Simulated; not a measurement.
# Fe9Si3, PBE: a self-consistent calculation at fixed positions

Program: an electronic-structure code (development build), plane waves with its own PAW datasets. The cell is a slab in vacuum. It was generated, and needn't be a real material.

## Input

Lengths are in Å, energies in eV and positions fractional. Keys for the starting density, mixing and convergence are left out.

```yaml
crystal:
  lattice:
    - [4.175842, 0.0, 0.0]
    - [2.024647, -3.635735, 0.0]
    - [0.0, 0.0, 19.297085]
  atoms:
    - { symbol: Fe, position: [0.758939, 0.846893, 0.141893] }
    - { symbol: Fe, position: [0.248173, 0.133812, 0.328878] }
    - { symbol: Fe, position: [0.450345, 0.590796, 0.501845] }
    - { symbol: Fe, position: [0.42685, 0.482007, 0.099763] }
    - { symbol: Fe, position: [0.789526, 0.848904, 0.276198] }
    - { symbol: Fe, position: [0.197273, 0.173217, 0.446777] }
    - { symbol: Fe, position: [0.790191, 0.740605, 0.028978] }
    - { symbol: Fe, position: [0.147646, 0.136162, 0.186527] }
    - { symbol: Fe, position: [0.453527, 0.573423, 0.377941] }
    - { symbol: Si, position: [0.177465, 0.054374, 0.071681] }
    - { symbol: Si, position: [0.417404, 0.559363, 0.236231] }
    - { symbol: Si, position: [0.863629, 0.923572, 0.389814] }
kpoints:
  mp_grid: { grid: [5, 5, 1], shift: [0.0, 0.0, 0.0] }
magnetization:
  spin_polarized: false
scf:
  occupations: { method: fermi_dirac }
  lower_state_search: "off"
hamiltonian:
  pseudopotentials: { kind: paw }
  xc: pbe
basis:
  ecutwfc: 420
```

## Result

- Free energy: -42223.2336 eV per cell, -3518.6028 eV per atom (its zero depends on the PAW datasets)
- Energy extrapolated to zero smearing: -42222.6795 eV per cell
- Valence electrons: 156
- k-points at the start of the run: 13
- Spin: not polarised

Electrons near each atom are the smooth valence density's integral over a sphere (radii in Å: Fe 1.40, Si 1.40). The spheres may overlap, only waves up to 11 Å⁻¹ are summed, and the values aren't ionic charges.

| Atom | Electrons |
|---|---|
| Fe 1 | 15.99 |
| Fe 2 | 16.09 |
| Fe 3 | 15.24 |
| Fe 4 | 15.93 |
| Fe 5 | 15.99 |
| Fe 6 | 15.75 |
| Fe 7 | 15.57 |
| Fe 8 | 15.94 |
| Fe 9 | 16.13 |
| Si 10 | 3.84 |
| Si 11 | 3.44 |
| Si 12 | 3.82 |

Long-wave Fourier components of the smooth valence density, as its integral over the cell times exp(-iG·r), in electrons:

| h k l | d, Å | Re | Im |
|---|---|---|---|
| 0 0 1 | 19.297 | -6.99 | -92.7 |
| 0 0 2 | 9.649 | 9.61 | -3.66 |
| 0 0 3 | 6.432 | -8.58 | -34.5 |
| 0 0 4 | 4.824 | -5.77 | -5.88 |
| 0 0 5 | 3.859 | -14.3 | 2.31 |
| 1 0 0 | 3.648 | -16.2 | -12.0 |
| 0 1 0 | 3.636 | 3.62 | 14.8 |
| 1 1 0 | 3.594 | -13.5 | -8.45 |
| 1 0 1 | 3.585 | 6.31 | 33.2 |
| 1 0 -1 | 3.585 | 19.6 | 27.8 |
| 0 1 1 | 3.573 | 8.49 | 0.67 |
| 0 1 -1 | 3.573 | 1.17 | 29.9 |
| 1 1 1 | 3.533 | -20.3 | 35.5 |
| 1 1 -1 | 3.533 | -14.9 | 6.31 |

This state isn't known to be the ground state.
